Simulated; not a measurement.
# O8P2Sc2, PBE: a self-consistent calculation at fixed positions

Program: an electronic-structure code (development build), plane waves with its own PAW datasets. The cell is strained, with displaced atoms. It was generated, and needn't be a real material.

## Input

Lengths are in Å, energies in eV and positions fractional. Keys for the starting density, mixing and convergence are left out.

```yaml
crystal:
  lattice:
    - [-3.41618, 3.371293, 2.946714]
    - [3.380826, -3.369594, 2.904664]
    - [3.296541, 3.249956, -2.944787]
  atoms:
    - { symbol: O, position: [0.544464, 0.351224, 0.19712] }
    - { symbol: O, position: [0.096134, 0.403108, 0.305583] }
    - { symbol: O, position: [0.148893, 0.337428, 0.798764] }
    - { symbol: O, position: [0.084505, 0.787277, 0.688905] }
    - { symbol: O, position: [0.189575, 0.888837, 0.302073] }
    - { symbol: O, position: [0.653703, 0.461018, 0.801468] }
    - { symbol: O, position: [0.623402, 0.924245, 0.707537] }
    - { symbol: O, position: [0.669525, 0.857158, 0.206428] }
    - { symbol: P, position: [0.501567, 0.499793, 0.99259] }
    - { symbol: P, position: [0.265155, 0.758322, 0.522977] }
    - { symbol: Sc, position: [0.983711, 0.972833, 0.978916] }
    - { symbol: Sc, position: [0.7398, 0.231444, 0.492574] }
kpoints:
  mp_grid: { grid: [4, 4, 4], shift: [0.0, 0.0, 0.0] }
magnetization:
  spin_polarized: false
scf:
  occupations: { method: methfessel_paxton, width: 0.0999 }
  lower_state_search: "off"
hamiltonian:
  pseudopotentials: { kind: paw }
  xc: pbe
basis:
  ecutwfc: 420
```

## Result

- Free energy: -10335.4863 eV per cell, -861.2905 eV per atom (its zero depends on the PAW datasets)
- Energy extrapolated to zero smearing: -10335.4863 eV per cell
- Valence electrons: 80
- k-points at the start of the run: 36
- Spin: not polarised

Electrons near each atom are the smooth valence density's integral over a sphere (radii in Å: O 0.95, P 1.39, Sc 1.40). The spheres may overlap, only waves up to 11 Å⁻¹ are summed, and the values aren't ionic charges.

| Atom | Electrons |
|---|---|
| O 1 | 5.85 |
| O 2 | 5.82 |
| O 3 | 5.87 |
| O 4 | 5.88 |
| O 5 | 5.82 |
| O 6 | 5.89 |
| O 7 | 5.89 |
| O 8 | 5.86 |
| P 9 | 8.79 |
| P 10 | 8.51 |
| Sc 11 | 9.87 |
| Sc 12 | 9.76 |

Long-wave Fourier components of the smooth valence density, as the integral over the cell of the density times exp(-iG·r), in electrons:

| h k l | d, Å | Re | Im |
|---|---|---|---|
| 1 -1 0 | 4.786 | 1.04 | -0.29 |
| 0 0 1 | 4.617 | -0.49 | 1.11 |
| 1 0 -1 | 4.426 | 2.83 | -2.91 |
| 1 0 0 | 4.384 | 4.06 | 5.30 |
| 0 1 -1 | 4.383 | 2.05 | 2.78 |
| 0 1 0 | 4.374 | 4.03 | -1.84 |
| 1 -1 -1 | 3.337 | 21.1 | -2.13 |
| 1 -1 1 | 3.309 | 20.7 | 0.47 |
| 1 1 -1 | 2.925 | -0.25 | 0.09 |
| 2 -1 -1 | 2.698 | -0.95 | -1.33 |
| 2 -1 0 | 2.681 | -1.38 | 1.03 |
| 1 -2 0 | 2.674 | -2.97 | 0.48 |
| 1 -2 1 | 2.669 | -0.55 | -1.97 |
| 1 0 -2 | 2.636 | -0.62 | -2.03 |

This state isn't known to be the ground state.
